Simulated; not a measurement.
# Bi2Fe2S6, a composed functional: a self-consistent calculation at fixed positions

Program: an electronic-structure code (development build), plane waves with its own PAW datasets. The cell is a known structure type with other elements put in, at an estimated volume. It was generated, and needn't be a real material.

## Input

Lengths are in Å, energies in eV and positions fractional. Keys for the starting density, mixing and convergence are left out.

```yaml
crystal:
  lattice:
    - [3.656564, 0.0, 0.0]
    - [1.828282, -5.948352, 0.0]
    - [0.0, 0.0, -8.692051]
  atoms:
    - { symbol: Bi, position: [0.7457, 0.5086, 0.75] }
    - { symbol: Bi, position: [0.2543, 0.4914, 0.25] }
    - { symbol: Fe, position: [0.0, 0.0, 0.0] }
    - { symbol: Fe, position: [0.0, 0.0, 0.5] }
    - { symbol: S, position: [0.0842, 0.8316, 0.75] }
    - { symbol: S, position: [0.9158, 0.1684, 0.25] }
    - { symbol: S, position: [0.6278, 0.7444, 0.0563] }
    - { symbol: S, position: [0.3722, 0.2556, 0.5563] }
    - { symbol: S, position: [0.3722, 0.2556, 0.9437] }
    - { symbol: S, position: [0.6278, 0.7444, 0.4437] }
kpoints:
  mp_grid: { grid: [4, 2, 1], shift: [0, 0, 0] }
magnetization:
  spin_polarized: false
scf:
  occupations: { method: methfessel_paxton, width: 0.0294 }
hamiltonian:
  pseudopotentials: { kind: paw }
  xc:
    exchange: pbe
    correlation: pbe
    exx: { coeff: 0.401, omega: 0.27 }
basis:
  ecutwfc: 420
```

## Result

The hybrid ran on the mesh above. Its free energy and density were then corrected to a 5×3×2 mesh, by adding the change that a PBE run showed between the two meshes.

- Free energy: -39178.5272 eV per cell, -3917.8527 eV per atom (its zero depends on the PAW datasets)
- Valence electrons: 98
- k-points at the start of the run: 6
- Spin: not polarised

Electrons near each atom are the smooth valence density's integral over a sphere (radii in Å: Bi 1.40, Fe 1.40, S 1.32). The spheres may overlap, only waves up to 11 Å⁻¹ are summed, and the values aren't ionic charges.

| Atom | Electrons |
|---|---|
| Bi 1 | 12.61 |
| Bi 2 | 12.61 |
| Fe 3 | 15.64 |
| Fe 4 | 15.64 |
| S 5 | 5.38 |
| S 6 | 5.38 |
| S 7 | 5.31 |
| S 8 | 5.31 |
| S 9 | 5.31 |
| S 10 | 5.31 |

Long-wave Fourier components of the smooth valence density, as its integral over the cell times exp(-iG·r), in electrons:

| h k l | d, Å | Re | Im |
|---|---|---|---|
| 0 1 0 | 5.948 | 8.57 | 0.00 |
| 0 1 1 | 4.909 | -2.76 | 0.00 |
| 0 1 -1 | 4.909 | 2.76 | 0.00 |
| 0 0 2 | 4.346 | 10.0 | 0.00 |
| 0 1 2 | 3.509 | 39.1 | 0.00 |
| 0 1 -2 | 3.509 | 39.1 | 0.00 |
| 1 0 0 | 3.495 | 20.6 | 0.00 |
| 1 1 0 | 3.495 | 20.6 | 0.00 |
| 1 0 1 | 3.243 | -10.9 | 0.00 |
| 1 0 -1 | 3.243 | 10.9 | 0.00 |
| 1 1 1 | 3.243 | 10.9 | 0.00 |
| 1 1 -1 | 3.243 | -10.9 | 0.00 |
| 0 2 0 | 2.974 | 25.2 | 0.00 |
| 0 2 1 | 2.814 | -2.52 | 0.00 |

This state isn't known to be the ground state.
